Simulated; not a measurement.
# Se2Cu2Ce2O2, r2SCAN: a self-consistent calculation at fixed positions

Program: an electronic-structure code (development build), plane waves with its own PAW datasets. The cell is a known structure type with other elements put in, at an estimated volume. It was generated, and needn't be a real material.

## Input

Lengths are in Å, energies in eV and positions fractional. Keys for the starting density, mixing and convergence are left out.

```yaml
crystal:
  lattice:
    - [4.038416, 0.0, 0.0]
    - [0.0, 4.038416, 0.0]
    - [0.0, 0.0, 8.593524]
  atoms:
    - { symbol: Se, position: [0.25, 0.25, 0.67] }
    - { symbol: Se, position: [0.75, 0.75, 0.33] }
    - { symbol: Cu, position: [0.25, 0.75, 0.5] }
    - { symbol: Cu, position: [0.75, 0.25, 0.5] }
    - { symbol: Ce, position: [0.25, 0.25, 0.1508] }
    - { symbol: Ce, position: [0.75, 0.75, 0.8492] }
    - { symbol: O, position: [0.25, 0.75, 0.0] }
    - { symbol: O, position: [0.75, 0.25, 0.0] }
kpoints:
  mp_grid: { grid: [5, 5, 2], shift: [0.0, 0.0, 0.5] }
magnetization:
  spin_polarized: false
scf:
  occupations: { method: methfessel_paxton, width: 0.1057 }
  lower_state_search: standard
hamiltonian:
  pseudopotentials: { kind: paw }
  xc: r2scan
basis:
  ecutwfc: 500
```

## Result

- Free energy: -38546.3079 eV per cell, -4818.2885 eV per atom (its zero depends on the PAW datasets)
- Energy extrapolated to zero smearing: -38546.3066 eV per cell
- Valence electrons: 106
- k-points at the start of the run: 6
- Spin: not polarised

Electrons near each atom are the smooth valence density's integral over a sphere (radii in Å: Se 1.40, Cu 1.40, Ce 1.40, O 0.95). The spheres may overlap, only waves up to 11 Å⁻¹ are summed, and the values aren't ionic charges.

| Atom | Electrons |
|---|---|
| Se 1 | 15.22 |
| Se 2 | 15.22 |
| Cu 3 | 18.52 |
| Cu 4 | 18.52 |
| Ce 5 | 9.34 |
| Ce 6 | 9.34 |
| O 7 | 5.71 |
| O 8 | 5.71 |

Long-wave Fourier components of the smooth valence density, as its integral over the cell times exp(-iG·r), in electrons:

| h k l | d, Å | Re | Im |
|---|---|---|---|
| 0 0 1 | 8.594 | -27.3 | 0.00 |
| 0 0 2 | 4.297 | 25.1 | 0.00 |
| 0 1 1 | 3.655 | 11.6 | 0.00 |
| 0 1 -1 | 3.655 | -11.6 | 0.00 |
| 1 0 1 | 3.655 | 11.6 | 0.00 |
| 1 0 -1 | 3.655 | -11.6 | 0.00 |
| 0 1 2 | 2.943 | -26.6 | 0.00 |
| 0 1 -2 | 2.943 | 26.6 | 0.00 |
| 1 0 2 | 2.943 | -26.6 | 0.00 |
| 1 0 -2 | 2.943 | 26.6 | 0.00 |
| 0 0 3 | 2.865 | -6.76 | 0.00 |
| 1 1 0 | 2.856 | 7.92 | 0.00 |
| 1 -1 0 | 2.856 | -7.92 | 0.00 |
| 1 1 1 | 2.710 | -14.0 | 0.00 |

This state isn't known to be the ground state.
